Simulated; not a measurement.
# YB6, a composed functional: a self-consistent calculation at fixed positions

Program: an electronic-structure code (development build), plane waves with its own PAW datasets. The cell is a known structure type with other elements put in, then strained and with its atoms displaced. It was generated, and needn't be a real material.

## Input

Lengths are in Å, energies in eV and positions fractional. Keys for the starting density, mixing and convergence are left out.

```yaml
crystal:
  lattice:
    - [4.054788, -0.010026, 0.001855]
    - [-0.010026, 4.132209, 0.001544]
    - [0.001855, 0.001544, 4.07908]
  atoms:
    - { symbol: "Y", position: [0.992363, 0.006531, 0.014224] }
    - { symbol: B, position: [0.215905, 0.510371, 0.495379] }
    - { symbol: B, position: [0.506883, 0.180567, 0.490981] }
    - { symbol: B, position: [0.802151, 0.497368, 0.516211] }
    - { symbol: B, position: [0.5238, 0.80443, 0.488899] }
    - { symbol: B, position: [0.490952, 0.500893, 0.237065] }
    - { symbol: B, position: [0.526211, 0.489751, 0.787967] }
kpoints:
  mp_grid: { grid: [5, 4, 5], shift: [0.0, 0.5, 0.5] }
magnetization:
  spin_polarized: false
scf:
  occupations: { method: fermi_dirac }
  lower_state_search: "off"
hamiltonian:
  pseudopotentials: { kind: paw }
  xc:
    exchange: { pbe: { weight: 1.0, kappa: 0.652, mu: 0.1295 } }
    correlation: lda
basis:
  ecutwfc: 420
```

## Result

- Free energy: -4772.3496 eV per cell, -681.7642 eV per atom (its zero depends on the PAW datasets)
- Energy extrapolated to zero smearing: -4772.3329 eV per cell
- Valence electrons: 29
- k-points at the start of the run: 50
- Spin: not polarised

Electrons near each atom are the smooth valence density's integral over a sphere (radii in Å: Y 1.40, B 1.15). The spheres may overlap, only waves up to 11 Å⁻¹ are summed, and the values aren't ionic charges.

| Atom | Electrons |
|---|---|
| Y 1 | 8.75 |
| B 2 | 3.80 |
| B 3 | 3.71 |
| B 4 | 3.84 |
| B 5 | 3.86 |
| B 6 | 3.92 |
| B 7 | 3.64 |

Long-wave Fourier components of the smooth valence density, as its integral over the cell times exp(-iG·r), in electrons:

| h k l | d, Å | Re | Im |
|---|---|---|---|
| 0 1 0 | 4.132 | 0.32 | -0.24 |
| 0 0 1 | 4.079 | -0.54 | -0.80 |
| 1 0 0 | 4.055 | -0.07 | 0.90 |
| 0 1 1 | 2.904 | 6.34 | -0.94 |
| 0 1 -1 | 2.902 | 6.13 | 0.21 |
| 1 -1 0 | 2.901 | 5.93 | 0.41 |
| 1 1 0 | 2.887 | 5.87 | 0.08 |
| 1 0 1 | 2.877 | 6.00 | -0.08 |
| 1 0 -1 | 2.874 | 6.86 | 0.23 |
| 1 -1 1 | 2.364 | 5.79 | -0.24 |
| 1 -1 -1 | 2.364 | 4.83 | 0.56 |
| 1 1 1 | 2.358 | 5.63 | -0.42 |
| 1 1 -1 | 2.355 | 5.05 | 0.30 |
| 0 2 0 | 2.066 | 4.79 | -0.33 |

This state isn't known to be the ground state.
